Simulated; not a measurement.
# Co2O4, r2SCAN +U: a self-consistent calculation at fixed positions

Program: an electronic-structure code (development build), plane waves with its own PAW datasets. The cell is a known structure type with other elements put in, at an estimated volume. It was generated, and needn't be a real material.

## Input

Lengths are in Å, energies in eV and positions fractional. Keys for the starting density, mixing and convergence are left out.

```yaml
crystal:
  lattice:
    - [4.52816044, 0.0, 0.0]
    - [0.0, 4.52816044, 0.0]
    - [0.0, 0.0, 2.97659386]
  atoms:
    - { symbol: Co, position: [0.0, 0.0, 0.0], spin: 5.0 }
    - { symbol: Co, position: [0.5, 0.5, 0.5], spin: 5.0 }
    - { symbol: O, position: [0.304, 0.304, 0.0] }
    - { symbol: O, position: [0.696, 0.696, 0.0] }
    - { symbol: O, position: [0.804, 0.196, 0.5] }
    - { symbol: O, position: [0.196, 0.804, 0.5] }
kpoints:
  mp_grid: { grid: [4, 4, 6], shift: [0.0, 0.0, 0.0] }
magnetization:
  spin_polarized: true
scf:
  occupations: { method: fermi_dirac, width: 0.0526 }
hamiltonian:
  pseudopotentials: { kind: paw }
  xc: r2scan
  hubbard:
    projectors: all-electron-ortho-atomic
    sites: [{ species: Co, l: d, u_eff: 3.27 }]
basis:
  ecutwfc: 500
```

## Result

- Free energy: -12528.6672 eV per cell, -2088.1112 eV per atom (its zero depends on the PAW datasets)
- Energy extrapolated to zero smearing: -12528.6449 eV per cell
- Valence electrons: 58
- k-points at the start of the run: 24
- Spin: collinear
- Total spin moment of the cell: about 2.0 μB

Electrons near each atom are the smooth valence density's integral over a sphere (radii in Å: Co 1.39, O 0.95). The spheres may overlap, only waves up to 11 Å⁻¹ are summed, and the values aren't ionic charges. The spin moments are the program's own, from other spheres that don't overlap.

| Atom | Electrons | Spin moment, μB |
|---|---|---|
| Co 1 | 17.21 | 1.84 |
| Co 2 | 17.21 | 1.84 |
| O 3 | 5.58 | -0.46 |
| O 4 | 5.58 | -0.46 |
| O 5 | 5.58 | -0.46 |
| O 6 | 5.58 | -0.46 |

Long-wave Fourier components of the smooth valence density, as the integral over the cell of the density times exp(-iG·r), in electrons:

| h k l | d, Å | Re | Im |
|---|---|---|---|
| 1 1 0 | 3.202 | 27.3 | 0.00 |
| 1 -1 0 | 3.202 | 27.3 | 0.00 |
| 0 1 1 | 2.487 | 17.1 | 0.00 |
| 0 1 -1 | 2.487 | 17.1 | 0.00 |
| 1 0 1 | 2.487 | 17.1 | 0.00 |
| 1 0 -1 | 2.487 | 17.1 | 0.00 |
| 0 2 0 | 2.264 | 10.2 | 0.00 |
| 2 0 0 | 2.264 | 10.2 | 0.00 |
| 1 1 1 | 2.180 | -11.8 | 0.00 |
| 1 1 -1 | 2.180 | -11.8 | 0.00 |
| 1 -1 1 | 2.180 | 11.8 | 0.00 |
| 1 -1 -1 | 2.180 | 11.8 | 0.00 |
| 1 2 0 | 2.025 | 7.21 | 0.00 |
| 1 -2 0 | 2.025 | -7.21 | 0.00 |

This state isn't known to be the ground state.
